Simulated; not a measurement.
# K2H2F4InOsDy3, PBE: a self-consistent calculation at fixed positions

Program: an electronic-structure code (development build), plane waves with its own PAW datasets. The cell is a stack of two films. It was generated, and needn't be a real material.

## Input

Lengths are in Å, energies in eV and positions fractional. Keys for the starting density, mixing and convergence are left out.

```yaml
crystal:
  lattice:
    - [4.839891, -0.015749, -0.067515]
    - [0.423202, -5.029374, -0.033443]
    - [-0.124511, 0.051545, 9.326265]
  atoms:
    - { symbol: K, position: [0.058164, 0.992277, 0.164945] }
    - { symbol: K, position: [0.562305, 0.486138, 0.170384] }
    - { symbol: H, position: [0.556065, 0.998831, 0.396961] }
    - { symbol: H, position: [0.047601, 0.508901, 0.39776] }
    - { symbol: F, position: [0.712854, 0.131243, 0.397761] }
    - { symbol: F, position: [0.061397, 0.491016, 0.264624] }
    - { symbol: F, position: [0.405811, 0.851161, 0.399658] }
    - { symbol: F, position: [0.545917, 0.999721, 0.062761] }
    - { symbol: In, position: [0.145086, 0.502062, 0.844784] }
    - { symbol: Os, position: [0.663459, 0.996758, 0.598675] }
    - { symbol: Dy, position: [0.147477, 0.989297, 0.601563] }
    - { symbol: Dy, position: [0.661853, 0.991935, 0.851856] }
    - { symbol: Dy, position: [0.652028, 0.496373, 0.603444] }
kpoints:
  mp_grid: { grid: [4, 4, 2], shift: [0.5, 0.0, 0.5] }
magnetization:
  spin_polarized: false
scf:
  occupations: { method: fermi_dirac }
  lower_state_search: "off"
hamiltonian:
  pseudopotentials: { kind: paw }
  xc: pbe
basis:
  ecutwfc: 420
```

## Result

- Free energy: -55128.8007 eV per cell, -4240.6770 eV per atom (its zero depends on the PAW datasets)
- Energy extrapolated to zero smearing: -55127.8437 eV per cell
- Valence electrons: 137
- k-points at the start of the run: 16
- Spin: not polarised

Electrons near each atom are the smooth valence density's integral over a sphere (radii in Å: K 1.40, H 0.66, F 0.96, In 1.40, Os 1.40, Dy 1.40). The spheres may overlap, only waves up to 11 Å⁻¹ are summed, and the values aren't ionic charges.

| Atom | Electrons |
|---|---|
| K 1 | 7.88 |
| K 2 | 7.88 |
| H 3 | 1.19 |
| H 4 | 0.59 |
| F 5 | 6.89 |
| F 6 | 6.72 |
| F 7 | 6.84 |
| F 8 | 6.75 |
| In 9 | 11.47 |
| Os 10 | 15.84 |
| Dy 11 | 18.48 |
| Dy 12 | 18.34 |
| Dy 13 | 18.28 |

Long-wave Fourier components of the smooth valence density, as its integral over the cell times exp(-iG·r), in electrons:

| h k l | d, Å | Re | Im |
|---|---|---|---|
| 0 0 1 | 9.323 | -22.9 | 23.7 |
| 0 1 0 | 5.028 | 27.0 | 1.90 |
| 1 0 0 | 4.820 | -15.1 | 19.1 |
| 0 0 2 | 4.662 | -0.04 | -19.7 |
| 0 1 -1 | 4.446 | -4.31 | -11.5 |
| 0 1 1 | 4.405 | -7.53 | 9.99 |
| 1 0 -1 | 4.329 | 13.0 | -0.39 |
| 1 0 1 | 4.237 | -8.02 | -9.81 |
| 1 1 0 | 3.641 | 0.12 | 5.17 |
| 0 1 -2 | 3.437 | 15.4 | 3.70 |
| 1 1 -1 | 3.424 | -9.89 | 26.9 |
| 0 1 2 | 3.400 | 14.2 | -2.14 |
| 1 0 -2 | 3.396 | -14.8 | 3.62 |
| 1 1 1 | 3.360 | -24.9 | 14.6 |

This state isn't known to be the ground state.
